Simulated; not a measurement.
# CeIn5Co, PBE: a self-consistent calculation at fixed positions

Program: an electronic-structure code (development build), plane waves with its own PAW datasets. The cell matches entry 1524640 of the Crystallography Open Database, at 1.019 times its volume per atom.

## Input

Lengths are in Å, energies in eV and positions fractional. Keys for the starting density, mixing and convergence are left out.

```yaml
crystal:
  lattice:
    - [4.62935048, 0.0, 0.0]
    - [0.0, 4.62935048, 0.0]
    - [0.0, 0.0, 7.58646004]
  atoms:
    - { symbol: Ce, position: [0.0, 0.0, 0.0] }
    - { symbol: In, position: [0.0, 0.5, 0.3103] }
    - { symbol: In, position: [0.5, 0.0, 0.3103] }
    - { symbol: In, position: [0.0, 0.5, 0.6897] }
    - { symbol: In, position: [0.5, 0.0, 0.6897] }
    - { symbol: Co, position: [0.0, 0.0, 0.5] }
    - { symbol: In, position: [0.5, 0.5, 0.0] }
kpoints:
  mp_grid: { grid: [4, 4, 3], shift: [0.0, 0.0, 0.5] }
magnetization:
  spin_polarized: true
scf:
  occupations: { method: fermi_dirac }
hamiltonian:
  pseudopotentials: { kind: paw }
  xc: pbe
basis:
  ecutwfc: 420
```

## Result

- Free energy: -39692.8402 eV per cell, -5670.4057 eV per atom (its zero depends on the PAW datasets)
- Energy extrapolated to zero smearing: -39692.7146 eV per cell
- Valence electrons: 94
- k-points at the start of the run: 12
- Spin: collinear
- Total spin moment of the cell: about 0.7 μB

Electrons near each atom are the smooth valence density's integral over a sphere (radii in Å: Ce 1.40, In 1.40, Co 1.39). The spheres may overlap, only waves up to 11 Å⁻¹ are summed, and the values aren't ionic charges. The spin moments are the program's own, from other spheres that don't overlap.

| Atom | Electrons | Spin moment, μB |
|---|---|---|
| Ce 1 | 9.38 | 0.61 |
| In 2 | 11.52 | 0.00 |
| In 3 | 11.52 | 0.00 |
| In 4 | 11.52 | 0.00 |
| In 5 | 11.52 | 0.00 |
| Co 6 | 16.60 | -0.07 |
| In 7 | 11.52 | 0.01 |

Long-wave Fourier components of the smooth valence density, as its integral over the cell times exp(-iG·r), in electrons:

| h k l | d, Å | Re | Im |
|---|---|---|---|
| 0 0 1 | 7.587 | -11.6 | 0.00 |
| 0 1 0 | 4.629 | 12.6 | 0.00 |
| 1 0 0 | 4.629 | 12.6 | 0.00 |
| 0 1 1 | 3.952 | -16.9 | 0.00 |
| 0 1 -1 | 3.952 | -16.9 | 0.00 |
| 1 0 1 | 3.952 | -16.9 | 0.00 |
| 1 0 -1 | 3.952 | -16.9 | 0.00 |
| 0 0 2 | 3.793 | 3.25 | 0.00 |
| 1 1 0 | 3.273 | -6.06 | 0.00 |
| 1 -1 0 | 3.273 | -6.06 | 0.00 |
| 1 1 1 | 3.006 | 10.6 | 0.00 |
| 1 1 -1 | 3.006 | 10.6 | 0.00 |
| 1 -1 1 | 3.006 | 10.6 | 0.00 |
| 1 -1 -1 | 3.006 | 10.6 | 0.00 |

This state isn't known to be the ground state. An open f shell has many self-consistent states, and a run often ends in a higher one.
